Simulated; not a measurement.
# Rb8I8Al, r2SCAN: a self-consistent calculation at fixed positions

Program: an electronic-structure code (development build), plane waves with its own PAW datasets. The cell is a crystal's, with a point defect. It was generated, and needn't be a real material.

## Input

Lengths are in Å, energies in eV and positions fractional. Keys for the starting density, mixing and convergence are left out.

```yaml
crystal:
  lattice:
    - [-3.320374, 6.937548, 3.860748]
    - [7.318525, 0.608261, 7.182752]
    - [3.956979, 6.965892, -3.280831]
  atoms:
    - { symbol: Rb, position: [0.011117, 0.96715, 0.016058] }
    - { symbol: Rb, position: [0.986915, 0.504902, 0.003638] }
    - { symbol: Rb, position: [0.502452, 0.505057, 0.474972] }
    - { symbol: Rb, position: [0.536736, 0.679404, 0.977277] }
    - { symbol: Rb, position: [0.492755, 0.991757, 0.478868] }
    - { symbol: Rb, position: [0.497166, 0.280189, 0.002168] }
    - { symbol: Rb, position: [0.053724, 0.272874, 0.468292] }
    - { symbol: Rb, position: [0.015403, 0.771952, 0.466897] }
    - { symbol: I, position: [0.245459, 0.508204, 0.261169] }
    - { symbol: I, position: [0.204353, 0.001209, 0.282094] }
    - { symbol: I, position: [0.703753, 0.788664, 0.255165] }
    - { symbol: I, position: [0.772399, 0.002416, 0.764218] }
    - { symbol: I, position: [0.732717, 0.286111, 0.256296] }
    - { symbol: I, position: [0.728871, 0.536645, 0.738774] }
    - { symbol: I, position: [0.241661, 0.272092, 0.744366] }
    - { symbol: I, position: [0.242376, 0.74121, 0.795558] }
    - { symbol: Al, position: [0.602495, 0.755456, 0.637577] }
kpoints:
  mp_grid: { grid: [3, 2, 3], shift: [0.5, 0.5, 0.5] }
magnetization:
  spin_polarized: false
scf:
  occupations: { method: fermi_dirac }
  lower_state_search: "off"
hamiltonian:
  pseudopotentials: { kind: paw }
  xc: r2scan
basis:
  ecutwfc: 500
```

## Result

- Free energy: -87006.9135 eV per cell, -5118.0537 eV per atom (its zero depends on the PAW datasets)
- Energy extrapolated to zero smearing: -87006.8281 eV per cell
- Valence electrons: 211
- k-points at the start of the run: 9
- Spin: not polarised

Electrons near each atom are the smooth valence density's integral over a sphere (radii in Å: Rb 1.40, I 1.40, Al 1.40). The spheres may overlap, only waves up to 11 Å⁻¹ are summed, and the values aren't ionic charges.

| Atom | Electrons |
|---|---|
| Rb 1 | 7.50 |
| Rb 2 | 7.48 |
| Rb 3 | 7.52 |
| Rb 4 | 7.63 |
| Rb 5 | 7.52 |
| Rb 6 | 7.47 |
| Rb 7 | 7.50 |
| Rb 8 | 7.51 |
| I 9 | 15.22 |
| I 10 | 15.22 |
| I 11 | 15.19 |
| I 12 | 15.12 |
| I 13 | 15.17 |
| I 14 | 15.29 |
| I 15 | 15.16 |
| I 16 | 15.17 |
| Al 17 | 2.05 |

Long-wave Fourier components of the smooth valence density, as its integral over the cell times exp(-iG·r), in electrons:

| h k l | d, Å | Re | Im |
|---|---|---|---|
| 0 1 0 | 10.195 | -7.45 | 8.82 |
| 0 0 1 | 8.221 | -2.48 | -3.84 |
| 1 0 0 | 8.190 | -1.87 | -0.69 |
| 1 0 1 | 6.914 | -0.20 | 2.60 |
| 0 1 1 | 6.689 | -8.91 | 0.59 |
| 1 1 0 | 6.570 | 5.06 | -0.54 |
| 1 -1 0 | 6.215 | 17.5 | 4.91 |
| 0 1 -1 | 6.145 | 0.08 | 6.73 |
| 1 1 1 | 6.073 | 7.06 | 1.55 |
| 1 -1 1 | 5.426 | -5.02 | 4.69 |
| 0 2 0 | 5.098 | 3.13 | 10.4 |
| 1 0 -1 | 5.097 | 3.25 | 3.80 |
| 1 -1 -1 | 4.593 | 0.15 | -6.35 |
| 1 1 -1 | 4.526 | 9.91 | 10.6 |

This state isn't known to be the ground state.
